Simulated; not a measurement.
# Ba4N2P, PBEsol: a self-consistent calculation at fixed positions

Program: an electronic-structure code (development build), plane waves with its own PAW datasets. The cell is a crystal's, with a point defect. It was generated, and needn't be a real material.

## Input

Lengths are in Å, energies in eV and positions fractional. Keys for the starting density, mixing and convergence are left out.

```yaml
crystal:
  lattice:
    - [6.194615, 3.488524, 0.041027]
    - [-2.094487, 3.539819, 0.066687]
    - [2.041211, 1.291184, 7.534518]
  atoms:
    - { symbol: Ba, position: [0.21453, 0.500406, 0.796874] }
    - { symbol: Ba, position: [0.775591, 0.994911, 0.778767] }
    - { symbol: Ba, position: [0.263655, 0.010746, 0.232586] }
    - { symbol: Ba, position: [0.762713, 0.50357, 0.178927] }
    - { symbol: "N", position: [0.974218, 0.035228, 0.004104] }
    - { symbol: "N", position: [0.522454, 0.485026, 0.98706] }
    - { symbol: P, position: [0.966012, 0.518965, 0.476033] }
kpoints:
  mp_grid: { grid: [3, 5, 3], shift: [0.5, 0.5, 0.5] }
magnetization:
  spin_polarized: false
scf:
  occupations: { method: fermi_dirac, width: 0.0266 }
  lower_state_search: "off"
hamiltonian:
  pseudopotentials: { kind: paw }
  xc: pbesol
total_charge: 2
basis:
  ecutwfc: 420
```

## Result

- Free energy: -24964.0145 eV per cell, -3566.2878 eV per atom (its zero depends on the PAW datasets)
- Energy extrapolated to zero smearing: -24964.0008 eV per cell
- Valence electrons: 53
- k-points at the start of the run: 23
- Spin: not polarised

Electrons near each atom are the smooth valence density's integral over a sphere (radii in Å: Ba 1.40, N 1.02, P 1.39). The spheres may overlap, only waves up to 11 Å⁻¹ are summed, and the values aren't ionic charges.

| Atom | Electrons |
|---|---|
| Ba 1 | 7.30 |
| Ba 2 | 7.36 |
| Ba 3 | 7.30 |
| Ba 4 | 7.38 |
| N 5 | 4.53 |
| N 6 | 4.41 |
| P 7 | 4.12 |

Long-wave Fourier components of the smooth valence density, as its integral over the cell times exp(-iG·r), in electrons:

| h k l | d, Å | Re | Im |
|---|---|---|---|
| 0 0 1 | 7.518 | 13.8 | -0.04 |
| 1 0 0 | 6.755 | 7.24 | 2.62 |
| 1 0 1 | 6.046 | -4.03 | 3.82 |
| 1 0 -1 | 4.391 | -1.80 | 0.64 |
| 0 1 0 | 4.111 | -3.10 | -1.03 |
| 1 0 2 | 3.829 | 4.71 | 3.56 |
| 0 0 2 | 3.759 | -5.66 | 0.78 |
| 0 1 1 | 3.657 | 0.23 | -1.84 |
| 1 -1 0 | 3.560 | 4.78 | -0.36 |
| 0 1 -1 | 3.558 | 0.85 | -1.24 |
| 2 0 1 | 3.517 | 3.31 | -0.40 |
| 1 1 0 | 3.465 | 4.02 | -0.68 |
| 1 -1 1 | 3.401 | -6.98 | 1.62 |
| 1 1 1 | 3.398 | -6.66 | 0.69 |

This state isn't known to be the ground state.
